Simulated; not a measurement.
# Au2Yb2Sb2Pt, PBE: a self-consistent calculation at fixed positions

Program: an electronic-structure code (development build), plane waves with its own PAW datasets. The cell is a crystal's, with a point defect. It was generated, and needn't be a real material.

## Input

Lengths are in Å, energies in eV and positions fractional. Keys for the starting density, mixing and convergence are left out.

```yaml
crystal:
  lattice:
    - [4.990766, 0.189065, 0.025477]
    - [-2.331647, 3.97674, -0.01561]
    - [0.042461, -0.005526, 7.66505]
  atoms:
    - { symbol: Au, position: [0.347535, 0.661959, 0.052149] }
    - { symbol: Au, position: [0.690851, 0.36368, 0.55227] }
    - { symbol: Yb, position: [0.006784, 0.99353, 0.237638] }
    - { symbol: Yb, position: [0.989351, 0.978549, 0.749491] }
    - { symbol: Sb, position: [0.300121, 0.636885, 0.459972] }
    - { symbol: Sb, position: [0.667938, 0.355979, 0.961147] }
    - { symbol: Pt, position: [0.332235, 0.680031, 0.78451] }
kpoints:
  mp_grid: { grid: [4, 5, 3], shift: [0.0, 0.0, 0.5] }
magnetization:
  spin_polarized: false
scf:
  occupations: { method: fermi_dirac }
  lower_state_search: "off"
hamiltonian:
  pseudopotentials: { kind: paw }
  xc: pbe
basis:
  ecutwfc: 420
```

## Result

- Free energy: -79380.4662 eV per cell, -11340.0666 eV per atom (its zero depends on the PAW datasets)
- Energy extrapolated to zero smearing: -79380.3672 eV per cell
- Valence electrons: 134
- k-points at the start of the run: 31
- Spin: not polarised

Electrons near each atom are the smooth valence density's integral over a sphere (radii in Å: Au 1.40, Yb 1.40, Sb 1.40, Pt 1.40). The spheres may overlap, only waves up to 11 Å⁻¹ are summed, and the values aren't ionic charges.

| Atom | Electrons |
|---|---|
| Au 1 | 18.61 |
| Au 2 | 17.84 |
| Yb 3 | 22.01 |
| Yb 4 | 22.21 |
| Sb 5 | 13.27 |
| Sb 6 | 13.19 |
| Pt 7 | 17.92 |

Long-wave Fourier components of the smooth valence density, as its integral over the cell times exp(-iG·r), in electrons:

| h k l | d, Å | Re | Im |
|---|---|---|---|
| 0 0 1 | 7.665 | 5.21 | 16.2 |
| 1 0 0 | 4.401 | 8.95 | -11.0 |
| 1 -1 0 | 4.105 | 7.82 | 7.89 |
| 0 1 0 | 4.062 | 1.07 | 16.6 |
| 0 0 2 | 3.832 | -8.25 | -4.47 |
| 1 0 1 | 3.830 | -8.19 | -12.7 |
| 1 0 -1 | 3.803 | -1.16 | -1.25 |
| 1 -1 1 | 3.634 | 3.99 | 0.60 |
| 1 -1 -1 | 3.604 | 0.17 | 14.5 |
| 0 1 -1 | 3.592 | 4.30 | 13.5 |
| 0 1 1 | 3.586 | 0.09 | 2.01 |
| 1 0 2 | 2.902 | -36.8 | 6.88 |
| 1 0 -2 | 2.878 | -46.6 | 9.93 |
| 1 -1 2 | 2.815 | -43.4 | -8.33 |

This state isn't known to be the ground state.
